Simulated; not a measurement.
# Zn2In2, PBE: a self-consistent calculation at fixed positions

Program: an electronic-structure code (development build), plane waves with its own PAW datasets. The cell is a known structure type with other elements put in, then strained and with its atoms displaced. It was generated, and needn't be a real material.

## Input

Lengths are in Å, energies in eV and positions fractional. Keys for the starting density, mixing and convergence are left out.

```yaml
crystal:
  lattice:
    - [4.482588, 0.060236, -0.022138]
    - [0.060236, 4.570922, -0.009225]
    - [-0.02123, -0.008846, 4.376502]
  atoms:
    - { symbol: Zn, position: [0.022032, 0.494416, 0.495218] }
    - { symbol: Zn, position: [0.506881, 0.001674, 0.49364] }
    - { symbol: In, position: [0.013681, 0.013775, 0.99435] }
    - { symbol: In, position: [0.509075, 0.484281, 0.009609] }
kpoints:
  mp_grid: { grid: [4, 4, 4], shift: [0.5, 0.5, 0.5] }
magnetization:
  spin_polarized: false
scf:
  occupations: { method: fermi_dirac }
  lower_state_search: "off"
hamiltonian:
  pseudopotentials: { kind: paw }
  xc: pbe
basis:
  ecutwfc: 420
```

## Result

- Free energy: -17833.3258 eV per cell, -4458.3314 eV per atom (its zero depends on the PAW datasets)
- Energy extrapolated to zero smearing: -17833.2933 eV per cell
- Valence electrons: 50
- k-points at the start of the run: 32
- Spin: not polarised

Electrons near each atom are the smooth valence density's integral over a sphere (radii in Å: Zn 1.40, In 1.40). The spheres may overlap, only waves up to 11 Å⁻¹ are summed, and the values aren't ionic charges.

| Atom | Electrons |
|---|---|
| Zn 1 | 11.02 |
| Zn 2 | 11.01 |
| In 3 | 11.43 |
| In 4 | 11.43 |

Long-wave Fourier components of the smooth valence density, as its integral over the cell times exp(-iG·r), in electrons:

| h k l | d, Å | Re | Im |
|---|---|---|---|
| 0 1 0 | 4.570 | 0.02 | -2.31 |
| 1 0 0 | 4.481 | -0.11 | -1.24 |
| 0 0 1 | 4.376 | -0.35 | -0.94 |
| 1 1 0 | 3.243 | -1.53 | 0.33 |
| 0 1 -1 | 3.167 | 0.05 | -1.73 |
| 1 -1 0 | 3.158 | -1.53 | 0.56 |
| 0 1 1 | 3.155 | -0.02 | -0.39 |
| 1 0 -1 | 3.146 | 0.04 | -0.24 |
| 1 0 1 | 3.116 | 0.09 | 1.42 |
| 1 1 -1 | 2.618 | 28.4 | -2.45 |
| 1 1 1 | 2.594 | 28.4 | -1.68 |
| 1 -1 -1 | 2.566 | 28.0 | -2.94 |
| 1 -1 1 | 2.556 | 27.9 | -2.18 |
| 0 2 0 | 2.285 | 25.2 | 0.48 |

This state isn't known to be the ground state.
